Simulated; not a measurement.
# Ca2W2O8, PBE with spin-orbit coupling: a self-consistent calculation at fixed positions

Program: an electronic-structure code (development build), plane waves with its own PAW datasets. The cell matches entry 9009627 of the Crystallography Open Database, at 1.044 times its volume per atom.

## Input

Lengths are in Å, energies in eV and positions fractional. Keys for the starting density, mixing and convergence are left out.

```yaml
crystal:
  lattice:
    - [0.0, 5.317781, 0.0]
    - [5.317781, 0.0, 0.0]
    - [2.65889, 2.65889, -5.768071]
  atoms:
    - { symbol: Ca, position: [0.875, 0.625, 0.75] }
    - { symbol: Ca, position: [0.125, 0.375, 0.25] }
    - { symbol: W, position: [0.375, 0.125, 0.75] }
    - { symbol: W, position: [0.625, 0.875, 0.25] }
    - { symbol: O, position: [0.2197, 0.3647, 0.5682] }
    - { symbol: O, position: [0.8647, 0.2121, 0.0682] }
    - { symbol: O, position: [0.7121, 0.0671, 0.5682] }
    - { symbol: O, position: [0.5671, 0.7197, 0.0682] }
    - { symbol: O, position: [0.7803, 0.6353, 0.4318] }
    - { symbol: O, position: [0.1353, 0.7879, 0.9318] }
    - { symbol: O, position: [0.2879, 0.9329, 0.4318] }
    - { symbol: O, position: [0.4329, 0.2803, 0.9318] }
kpoints:
  mp_grid: { grid: [4, 4, 3], shift: [0.5, 0.5, 0.0] }
magnetization:
  noncollinear: true
  spin_orbit: true
scf:
  occupations: { method: fermi_dirac, width: 0.0492 }
hamiltonian:
  pseudopotentials: { kind: paw_fr }
  xc: pbe
basis:
  ecutwfc: 420
```

## Result

- Free energy: -29003.8108 eV per cell, -2416.9842 eV per atom (its zero depends on the PAW datasets)
- Energy extrapolated to zero smearing: -29003.8108 eV per cell
- Valence electrons: 96
- k-points at the start of the run: 24
- Spin: spinor wavefunctions, with every site's spin moment under 0.01 μB

Electrons near each atom are the smooth valence density's integral over a sphere (radii in Å: Ca 1.40, W 1.40, O 0.95). The spheres may overlap, only waves up to 11 Å⁻¹ are summed, and the values aren't ionic charges.

| Atom | Electrons |
|---|---|
| Ca 1 | 8.45 |
| Ca 2 | 8.45 |
| W 3 | 13.31 |
| W 4 | 13.31 |
| O 5 | 5.71 |
| O 6 | 5.71 |
| O 7 | 5.71 |
| O 8 | 5.71 |
| O 9 | 5.71 |
| O 10 | 5.71 |
| O 11 | 5.71 |
| O 12 | 5.71 |

Long-wave Fourier components of the smooth valence density, as its integral over the cell times exp(-iG·r), in electrons:

| h k l | d, Å | Re | Im |
|---|---|---|---|
| 0 1 0 | 4.829 | 7.11 | 0.00 |
| 0 1 1 | 4.829 | 7.11 | 0.00 |
| 1 0 0 | 4.829 | -7.11 | 0.00 |
| 1 0 1 | 4.829 | 7.11 | 0.00 |
| 1 1 2 | 3.150 | 26.8 | 0.00 |
| 1 1 0 | 3.150 | -26.8 | 0.00 |
| 1 -1 1 | 3.150 | 26.8 | 0.00 |
| 1 -1 -1 | 3.150 | -26.8 | 0.00 |
| 0 1 2 | 3.116 | -8.49 | 0.00 |
| 0 1 -1 | 3.116 | -8.49 | 0.00 |
| 1 0 2 | 3.116 | 8.49 | 0.00 |
| 1 0 -1 | 3.116 | -8.49 | 0.00 |
| 0 0 2 | 2.884 | -1.62 | 0.00 |
| 0 2 1 | 2.659 | 1.27 | 0.00 |

This state isn't known to be the ground state.
